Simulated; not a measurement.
# Pr4Te4, PBE: a self-consistent calculation at fixed positions

Program: an electronic-structure code (development build), plane waves with its own PAW datasets. The cell is disordered. It was generated, and needn't be a real material.

## Input

Lengths are in Å, energies in eV and positions fractional. Keys for the starting density, mixing and convergence are left out.

```yaml
crystal:
  lattice:
    - [6.138725, 0.673316, -0.19095]
    - [0.497731, 7.206005, -0.754284]
    - [-0.304831, 0.928862, 6.296615]
  atoms:
    - { symbol: Pr, position: [0.636481, 0.85572, 0.558256] }
    - { symbol: Pr, position: [0.215694, 0.655304, 0.838778] }
    - { symbol: Pr, position: [0.921738, 0.037102, 0.133494] }
    - { symbol: Pr, position: [0.769991, 0.349644, 0.662443] }
    - { symbol: Te, position: [0.410134, 0.03646, 0.969972] }
    - { symbol: Te, position: [0.285469, 0.246481, 0.572899] }
    - { symbol: Te, position: [0.48375, 0.353412, 0.202059] }
    - { symbol: Te, position: [0.010931, 0.457384, 0.233579] }
kpoints:
  mp_grid: { grid: [3, 3, 3], shift: [0.5, 0.5, 0.5] }
magnetization:
  spin_polarized: false
scf:
  occupations: { method: fermi_dirac }
  lower_state_search: "off"
hamiltonian:
  pseudopotentials: { kind: paw }
  xc: pbe
basis:
  ecutwfc: 420
```

## Result

- Free energy: -55657.4318 eV per cell, -6957.1790 eV per atom (its zero depends on the PAW datasets)
- Energy extrapolated to zero smearing: -55656.3688 eV per cell
- Valence electrons: 116
- k-points at the start of the run: 14
- Spin: not polarised

Electrons near each atom are the smooth valence density's integral over a sphere (radii in Å: Pr 1.40, Te 1.40). The spheres may overlap, only waves up to 11 Å⁻¹ are summed, and the values aren't ionic charges.

| Atom | Electrons |
|---|---|
| Pr 1 | 10.40 |
| Pr 2 | 10.40 |
| Pr 3 | 10.43 |
| Pr 4 | 10.42 |
| Te 5 | 14.20 |
| Te 6 | 14.23 |
| Te 7 | 14.18 |
| Te 8 | 14.14 |

Long-wave Fourier components of the smooth valence density, as its integral over the cell times exp(-iG·r), in electrons:

| h k l | d, Å | Re | Im |
|---|---|---|---|
| 0 1 0 | 7.135 | -3.40 | -26.5 |
| 0 0 1 | 6.351 | 4.12 | -4.61 |
| 1 0 0 | 6.063 | -8.87 | -10.3 |
| 1 1 0 | 5.102 | -17.9 | 9.08 |
| 0 1 1 | 4.869 | -1.97 | 13.8 |
| 0 1 -1 | 4.629 | 19.8 | -3.79 |
| 1 0 -1 | 4.548 | -4.54 | 0.41 |
| 1 -1 0 | 4.253 | -6.97 | -3.63 |
| 1 0 1 | 4.239 | 5.20 | -16.4 |
| 1 1 -1 | 4.023 | 3.89 | 4.87 |
| 1 1 1 | 3.934 | 20.0 | 3.59 |
| 1 -1 -1 | 3.672 | -14.2 | 0.42 |
| 0 2 0 | 3.568 | 5.28 | 14.2 |
| 1 -1 1 | 3.411 | -13.0 | -14.1 |

This state isn't known to be the ground state.
